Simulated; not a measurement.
# Rh3SiLu, a composed functional: a self-consistent calculation at fixed positions

Program: an electronic-structure code (development build), plane waves with its own PAW datasets. The cell is a known structure type with other elements put in, then strained and with its atoms displaced. It was generated, and needn't be a real material.

## Input

Lengths are in Å, energies in eV and positions fractional. Keys for the starting density, mixing and convergence are left out.

```yaml
crystal:
  lattice:
    - [4.286058, -0.060629, -0.100832]
    - [-0.060629, 4.367204, -0.026573]
    - [-0.100832, -0.026573, 4.34563]
  atoms:
    - { symbol: Rh, position: [0.982713, 0.485523, 0.50652] }
    - { symbol: Rh, position: [0.517623, 0.009837, 0.509229] }
    - { symbol: Rh, position: [0.515903, 0.504229, 0.001227] }
    - { symbol: Si, position: [0.482369, 0.496716, 0.492046] }
    - { symbol: Lu, position: [0.012583, 0.011359, 0.995932] }
kpoints:
  mp_grid: { grid: [3, 3, 3], shift: [0, 0, 0] }
magnetization:
  spin_polarized: false
scf:
  occupations: { method: fermi_dirac }
hamiltonian:
  pseudopotentials: { kind: paw }
  xc:
    exchange: hjs_pbesol
    correlation: pbesol
    exx: { coeff: 0.197, omega: 0.289 }
basis:
  ecutwfc: 420
```

## Result

The hybrid ran on the mesh above. Its free energy and density were then corrected to a 4×4×4 mesh, by adding the change that a PBEsol run showed between the two meshes.

- Free energy: -34326.7914 eV per cell, -6865.3583 eV per atom (its zero depends on the PAW datasets)
- Valence electrons: 80
- k-points at the start of the run: 14
- Spin: not polarised

Electrons near each atom are the smooth valence density's integral over a sphere (radii in Å: Rh 1.40, Si 1.40, Lu 1.40). The spheres may overlap, only waves up to 11 Å⁻¹ are summed, and the values aren't ionic charges.

| Atom | Electrons |
|---|---|
| Rh 1 | 16.66 |
| Rh 2 | 16.59 |
| Rh 3 | 16.60 |
| Si 4 | 5.48 |
| Lu 5 | 22.76 |

Long-wave Fourier components of the smooth valence density, as its integral over the cell times exp(-iG·r), in electrons:

| h k l | d, Å | Re | Im |
|---|---|---|---|
| 0 1 0 | 4.366 | 4.59 | -3.23 |
| 0 0 1 | 4.342 | 4.65 | 1.65 |
| 1 0 0 | 4.281 | 4.66 | 2.46 |
| 1 0 -1 | 3.123 | 7.65 | -2.99 |
| 1 -1 0 | 3.101 | 7.55 | -0.49 |
| 0 1 -1 | 3.099 | 7.39 | -0.03 |
| 0 1 1 | 3.058 | 7.56 | 1.54 |
| 1 1 0 | 3.014 | 7.53 | -4.06 |
| 1 0 1 | 2.979 | 7.28 | -2.09 |
| 1 -1 -1 | 2.554 | 42.3 | -0.48 |
| 1 1 -1 | 2.526 | 41.4 | -2.68 |
| 1 -1 1 | 2.495 | 41.4 | -1.67 |
| 1 1 1 | 2.429 | 39.9 | -3.71 |
| 0 2 0 | 2.183 | 36.2 | -1.91 |

This state isn't known to be the ground state.
